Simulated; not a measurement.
# Cu2H2Sm2, PBE: a self-consistent calculation at fixed positions

Program: an electronic-structure code (development build), plane waves with its own PAW datasets. The cell is a known structure type with other elements put in, then strained and with its atoms displaced. It was generated, and needn't be a real material.

## Input

Lengths are in Å, energies in eV and positions fractional. Keys for the starting density, mixing and convergence are left out.

```yaml
crystal:
  lattice:
    - [3.981761, -0.024305, 0.004394]
    - [-2.011929, 3.520089, 0.011646]
    - [0.008052, 0.029292, 7.373385]
  atoms:
    - { symbol: Cu, position: [0.31977, 0.734121, 0.239692] }
    - { symbol: Cu, position: [0.68432, 0.318522, 0.735427] }
    - { symbol: H, position: [0.32954, 0.641099, 0.758126] }
    - { symbol: H, position: [0.635142, 0.3524, 0.271442] }
    - { symbol: Sm, position: [0.084662, 0.088765, 0.015916] }
    - { symbol: Sm, position: [0.055775, 0.01995, 0.534175] }
kpoints:
  mp_grid: { grid: [5, 5, 3], shift: [0.0, 0.5, 0.0] }
magnetization:
  spin_polarized: true
scf:
  occupations: { method: fermi_dirac, width: 0.0428 }
hamiltonian:
  pseudopotentials: { kind: paw }
  xc: pbe
basis:
  ecutwfc: 420
```

## Result

- Free energy: -29770.2031 eV per cell, -4961.7005 eV per atom (its zero depends on the PAW datasets)
- Energy extrapolated to zero smearing: -29770.1483 eV per cell
- Valence electrons: 72
- k-points at the start of the run: 38
- Spin: collinear
- Total spin moment of the cell: about -12.1 μB

Electrons near each atom are the smooth valence density's integral over a sphere (radii in Å: Cu 1.40, H 0.66, Sm 1.40). The spheres may overlap, only waves up to 11 Å⁻¹ are summed, and the values aren't ionic charges. The spin moments are the program's own, from other spheres that don't overlap.

| Atom | Electrons | Spin moment, μB |
|---|---|---|
| Cu 1 | 18.43 | 0.02 |
| Cu 2 | 18.52 | 0.01 |
| H 3 | 0.55 | 0.02 |
| H 4 | 0.54 | 0.02 |
| Sm 5 | 13.79 | -5.57 |
| Sm 6 | 13.82 | -5.56 |

Long-wave Fourier components of the smooth valence density, as its integral over the cell times exp(-iG·r), in electrons:

| h k l | d, Å | Re | Im |
|---|---|---|---|
| 0 0 1 | 7.373 | -0.31 | 1.57 |
| 0 0 2 | 3.687 | -13.1 | -11.1 |
| 0 1 0 | 3.508 | 9.41 | -5.24 |
| 1 -1 0 | 3.481 | -4.49 | -5.66 |
| 1 0 0 | 3.445 | 4.09 | -8.35 |
| 0 1 1 | 3.177 | 26.4 | -4.96 |
| 0 1 -1 | 3.158 | -27.6 | 2.21 |
| 1 -1 -1 | 3.150 | -17.3 | 0.13 |
| 1 -1 1 | 3.145 | 18.2 | 7.68 |
| 1 0 1 | 3.128 | -26.0 | -2.28 |
| 1 0 -1 | 3.114 | 25.2 | -5.30 |
| 0 1 2 | 2.551 | 18.8 | -9.14 |
| 1 -1 -2 | 2.533 | 35.5 | 3.09 |
| 0 1 -2 | 2.531 | 21.7 | -2.65 |

This state isn't known to be the ground state. An open f shell has many self-consistent states, and a run often ends in a higher one.
